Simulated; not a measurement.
# Ag2As3Ce2Sb, LDA: a self-consistent calculation at fixed positions

Program: an electronic-structure code (development build), plane waves with its own PAW datasets. The cell is a crystal's, with a point defect. It was generated, and needn't be a real material.

## Input

Lengths are in Å, energies in eV and positions fractional. Keys for the starting density, mixing and convergence are left out.

```yaml
crystal:
  lattice:
    - [4.070638, -0.066869, -0.020878]
    - [-0.066869, 4.271883, 0.094662]
    - [-0.053895, 0.244361, 10.854677]
  atoms:
    - { symbol: Ag, position: [0.733569, 0.226477, 0.9936] }
    - { symbol: Ag, position: [0.278929, 0.760661, 0.001522] }
    - { symbol: As, position: [0.243146, 0.274194, 0.183259] }
    - { symbol: As, position: [0.761287, 0.732916, 0.821124] }
    - { symbol: Ce, position: [0.282502, 0.256486, 0.732664] }
    - { symbol: Ce, position: [0.765627, 0.747559, 0.267411] }
    - { symbol: As, position: [0.738865, 0.249611, 0.488754] }
    - { symbol: Sb, position: [0.24557, 0.734604, 0.510586] }
kpoints:
  mp_grid: { grid: [5, 4, 2], shift: [0.0, 0.0, 0.5] }
magnetization:
  spin_polarized: false
scf:
  occupations: { method: gaussian, width: 0.0231 }
  lower_state_search: "off"
hamiltonian:
  pseudopotentials: { kind: paw }
  xc: lda
basis:
  ecutwfc: 420
```

## Result

- Free energy: -48373.2180 eV per cell, -6046.6522 eV per atom (its zero depends on the PAW datasets)
- Energy extrapolated to zero smearing: -48373.2154 eV per cell
- Valence electrons: 122
- k-points at the start of the run: 20
- Spin: not polarised

Electrons near each atom are the smooth valence density's integral over a sphere (radii in Å: Ag 1.40, As 1.40, Ce 1.40, Sb 1.40). The spheres may overlap, only waves up to 11 Å⁻¹ are summed, and the values aren't ionic charges.

| Atom | Electrons |
|---|---|
| Ag 1 | 18.05 |
| Ag 2 | 18.06 |
| As 3 | 14.02 |
| As 4 | 14.05 |
| Ce 5 | 9.30 |
| Ce 6 | 9.29 |
| As 7 | 13.95 |
| Sb 8 | 13.14 |

Long-wave Fourier components of the smooth valence density, as its integral over the cell times exp(-iG·r), in electrons:

| h k l | d, Å | Re | Im |
|---|---|---|---|
| 0 0 1 | 10.846 | 17.7 | 0.32 |
| 0 0 2 | 5.423 | 24.5 | 1.68 |
| 0 1 0 | 4.267 | -1.32 | -0.69 |
| 1 0 0 | 4.069 | -4.17 | 1.10 |
| 0 1 1 | 4.032 | -5.70 | 1.73 |
| 0 1 -1 | 3.912 | 11.8 | 1.10 |
| 1 0 -1 | 3.821 | 4.63 | 1.11 |
| 1 0 1 | 3.798 | -10.7 | -2.11 |
| 0 0 3 | 3.615 | -10.4 | 1.86 |
| 0 1 2 | 3.428 | -10.6 | 0.10 |
| 0 1 -2 | 3.283 | 18.4 | -1.20 |
| 1 0 -2 | 3.269 | 18.0 | 1.17 |
| 1 0 2 | 3.241 | -26.8 | 1.95 |
| 1 -1 0 | 2.993 | -15.3 | 0.85 |

This state isn't known to be the ground state.
